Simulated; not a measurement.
# TeK2, r2SCAN: a self-consistent calculation at fixed positions

Program: an electronic-structure code (development build), plane waves with its own PAW datasets. The cell matches entry 1011377 of the Crystallography Open Database, at 1.034 times its volume per atom.

## Input

Lengths are in Å, energies in eV and positions fractional. Keys for the starting density, mixing and convergence are left out.

```yaml
crystal:
  lattice:
    - [0.0, 4.121578, 4.121578]
    - [4.121578, 0.0, 4.121578]
    - [4.121578, 4.121578, 0.0]
  atoms:
    - { symbol: Te, position: [0.0, 0.0, 0.0] }
    - { symbol: K, position: [0.25, 0.25, 0.25] }
    - { symbol: K, position: [0.75, 0.75, 0.75] }
kpoints:
  mp_grid: { grid: [4, 4, 4], shift: [0.0, 0.0, 0.0] }
magnetization:
  spin_polarized: false
scf:
  occupations: { method: fermi_dirac }
  lower_state_search: "off"
hamiltonian:
  pseudopotentials: { kind: paw }
  xc: r2scan
basis:
  ecutwfc: 500
```

## Result

- Free energy: -10083.4578 eV per cell, -3361.1526 eV per atom (its zero depends on the PAW datasets)
- Energy extrapolated to zero smearing: -10083.4578 eV per cell
- Valence electrons: 34
- k-points at the start of the run: 8
- Spin: not polarised

Electrons near each atom are the smooth valence density's integral over a sphere (radii in Å: Te 1.40, K 1.40). The spheres may overlap, only waves up to 11 Å⁻¹ are summed, and the values aren't ionic charges.

| Atom | Electrons |
|---|---|
| Te 1 | 14.15 |
| K 2 | 7.82 |
| K 3 | 7.82 |

Long-wave Fourier components of the smooth valence density, as its integral over the cell times exp(-iG·r), in electrons:

| h k l | d, Å | Re | Im |
|---|---|---|---|
| 0 0 1 | 4.759 | 12.9 | 0.00 |
| 0 1 0 | 4.759 | 12.9 | 0.00 |
| 1 0 0 | 4.759 | 12.9 | 0.00 |
| 1 1 1 | 4.759 | 12.9 | 0.00 |
| 0 1 1 | 4.122 | -0.69 | 0.00 |
| 1 0 1 | 4.122 | -0.69 | 0.00 |
| 1 1 0 | 4.122 | -0.69 | 0.00 |
| 0 1 -1 | 2.914 | 18.9 | 0.00 |
| 1 0 -1 | 2.914 | 18.9 | 0.00 |
| 1 1 2 | 2.914 | 18.9 | 0.00 |
| 1 2 1 | 2.914 | 18.9 | 0.00 |
| 1 -1 0 | 2.914 | 18.9 | 0.00 |
| 2 1 1 | 2.914 | 18.9 | 0.00 |
| 0 1 2 | 2.485 | 7.66 | 0.00 |

This state isn't known to be the ground state.
